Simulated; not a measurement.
# Te2Rb4O6, a composed functional: a self-consistent calculation at fixed positions

Program: an electronic-structure code (development build), plane waves with its own PAW datasets. The cell is disordered. It was generated, and needn't be a real material.

## Input

Lengths are in Å, energies in eV and positions fractional. Keys for the starting density, mixing and convergence are left out.

```yaml
crystal:
  lattice:
    - [5.525299, 1.050146, 0.55684]
    - [0.220785, 7.915772, 0.321524]
    - [-0.117485, -0.037441, 6.980533]
  atoms:
    - { symbol: Te, position: [0.793043, 0.960873, 0.138181] }
    - { symbol: Te, position: [0.540565, 0.569905, 0.758384] }
    - { symbol: Rb, position: [0.997758, 0.776052, 0.621508] }
    - { symbol: Rb, position: [0.132722, 0.202207, 0.319607] }
    - { symbol: O, position: [0.470057, 0.340446, 0.537168] }
    - { symbol: O, position: [0.880619, 0.450723, 0.93494] }
    - { symbol: Rb, position: [0.606394, 0.601261, 0.278129] }
    - { symbol: Rb, position: [0.390873, 0.069868, 0.807365] }
    - { symbol: O, position: [0.21022, 0.48844, 0.059895] }
    - { symbol: O, position: [0.626155, 0.233926, 0.288662] }
    - { symbol: O, position: [0.142152, 0.732367, 0.115039] }
    - { symbol: O, position: [0.956711, 0.333334, 0.696309] }
kpoints:
  mp_grid: { grid: [3, 3, 3], shift: [0.0, 0.0, 0.5] }
magnetization:
  spin_polarized: false
scf:
  occupations: { method: fermi_dirac, width: 0.0486 }
  lower_state_search: "off"
hamiltonian:
  pseudopotentials: { kind: paw }
  xc:
    exchange: { pbe: { weight: 1.0, kappa: 0.629, mu: 0.1778 } }
    correlation: { pbe: { weight: 1.0, beta: 0.0752 } }
basis:
  ecutwfc: 420
```

## Result

- Free energy: -30188.8196 eV per cell, -2515.7350 eV per atom (its zero depends on the PAW datasets)
- Energy extrapolated to zero smearing: -30188.7859 eV per cell
- Valence electrons: 104
- k-points at the start of the run: 14
- Spin: not polarised

Electrons near each atom are the smooth valence density's integral over a sphere (radii in Å: Te 1.40, Rb 1.40, O 0.95). The spheres may overlap, only waves up to 11 Å⁻¹ are summed, and the values aren't ionic charges.

| Atom | Electrons |
|---|---|
| Te 1 | 13.99 |
| Te 2 | 13.81 |
| Rb 3 | 7.46 |
| Rb 4 | 7.48 |
| O 5 | 5.28 |
| O 6 | 5.24 |
| Rb 7 | 7.49 |
| Rb 8 | 7.46 |
| O 9 | 5.23 |
| O 10 | 5.33 |
| O 11 | 5.31 |
| O 12 | 5.27 |

Long-wave Fourier components of the smooth valence density, as its integral over the cell times exp(-iG·r), in electrons:

| h k l | d, Å | Re | Im |
|---|---|---|---|
| 0 1 0 | 7.736 | -12.2 | -1.05 |
| 0 0 1 | 6.958 | 8.78 | -1.38 |
| 1 0 0 | 5.502 | -3.70 | 9.70 |
| 0 1 1 | 5.219 | 0.14 | -6.73 |
| 0 1 -1 | 5.128 | 4.81 | 23.4 |
| 1 1 0 | 5.022 | 6.88 | 6.08 |
| 1 0 1 | 4.483 | 11.8 | -4.75 |
| 1 1 1 | 4.236 | 13.2 | 3.35 |
| 1 0 -1 | 4.165 | 0.75 | 9.42 |
| 1 -1 0 | 4.088 | 12.6 | 0.82 |
| 1 1 -1 | 3.925 | -21.0 | 6.26 |
| 0 2 0 | 3.868 | 6.86 | -3.49 |
| 1 -1 1 | 3.599 | 0.67 | 9.11 |
| 1 2 0 | 3.542 | -17.0 | 28.0 |

This state isn't known to be the ground state.
